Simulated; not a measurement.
# Sr6Ga2N6, a composed functional: a self-consistent calculation at fixed positions

Program: an electronic-structure code (development build), plane waves with its own PAW datasets. The cell is a known structure type with other elements put in, at an estimated volume, with no exact symmetry. It was generated, and needn't be a real material.

## Input

Lengths are in Å, energies in eV and positions fractional. Keys for the starting density, mixing and convergence are left out.

```yaml
crystal:
  lattice:
    - [7.07875488, -0.06811177, -0.08287807]
    - [-3.5983634, 6.68988294, 0.26086302]
    - [-0.05912066, 0.18073933, 5.09849314]
  atoms:
    - { symbol: Sr, position: [0.360536, 0.25528, 0.256653] }
    - { symbol: Sr, position: [0.066749, 0.348657, 0.741254] }
    - { symbol: Sr, position: [0.712501, 0.080359, 0.241618] }
    - { symbol: Sr, position: [0.623664, 0.700574, 0.794392] }
    - { symbol: Sr, position: [0.918755, 0.641241, 0.25474] }
    - { symbol: Sr, position: [0.261663, 0.909589, 0.762214] }
    - { symbol: Ga, position: [0.317281, 0.65787, 0.27632] }
    - { symbol: Ga, position: [0.673535, 0.34529, 0.732224] }
    - { symbol: "N", position: [0.09515, 0.416813, 0.271624] }
    - { symbol: "N", position: [0.701723, 0.092056, 0.719407] }
    - { symbol: "N", position: [0.568482, 0.701973, 0.247971] }
    - { symbol: "N", position: [0.915852, 0.600723, 0.746327] }
    - { symbol: "N", position: [0.29755, 0.911662, 0.272595] }
    - { symbol: "N", position: [0.356233, 0.308547, 0.773608] }
kpoints:
  mp_grid: { grid: [3, 3, 4], shift: [0.5, 0.0, 0.5] }
magnetization:
  spin_polarized: false
scf:
  occupations: { method: fermi_dirac }
  lower_state_search: "off"
hamiltonian:
  pseudopotentials: { kind: paw }
  xc: { exchange: r2scan, correlation: pbe }
basis:
  ecutwfc: 500
```

## Result

- Free energy: -31224.6625 eV per cell, -2230.3330 eV per atom (its zero depends on the PAW datasets)
- Energy extrapolated to zero smearing: -31224.6620 eV per cell
- Valence electrons: 116
- k-points at the start of the run: 18
- Spin: not polarised

Electrons near each atom are the smooth valence density's integral over a sphere (radii in Å: Sr 1.40, Ga 1.40, N 1.02). The spheres may overlap, only waves up to 11 Å⁻¹ are summed, and the values aren't ionic charges.

| Atom | Electrons |
|---|---|
| Sr 1 | 8.22 |
| Sr 2 | 8.43 |
| Sr 3 | 8.22 |
| Sr 4 | 8.22 |
| Sr 5 | 8.27 |
| Sr 6 | 8.20 |
| Ga 7 | 13.81 |
| Ga 8 | 12.64 |
| N 9 | 4.98 |
| N 10 | 4.80 |
| N 11 | 5.08 |
| N 12 | 4.90 |
| N 13 | 4.88 |
| N 14 | 4.80 |

Long-wave Fourier components of the smooth valence density, as the integral over the cell of the density times exp(-iG·r), in electrons:

| h k l | d, Å | Re | Im |
|---|---|---|---|
| 0 1 0 | 6.643 | -14.9 | 0.29 |
| 1 -1 0 | 6.291 | -15.2 | -0.17 |
| 1 0 0 | 6.202 | -11.3 | -2.50 |
| 0 0 1 | 5.089 | -2.64 | -0.30 |
| 0 1 1 | 4.179 | 18.2 | -0.40 |
| 1 -1 -1 | 4.061 | -10.8 | -3.13 |
| 1 0 1 | 3.958 | -18.1 | 3.24 |
| 0 1 -1 | 3.913 | -15.6 | 3.24 |
| 1 0 -1 | 3.911 | 16.1 | -0.48 |
| 1 -1 1 | 3.859 | 19.4 | 2.13 |
| 1 -2 0 | 3.784 | -2.72 | -0.03 |
| 1 1 0 | 3.725 | -2.65 | -1.22 |
| 2 -1 0 | 3.538 | -5.31 | -3.00 |
| 0 2 0 | 3.321 | -14.1 | -2.36 |

This state isn't known to be the ground state.
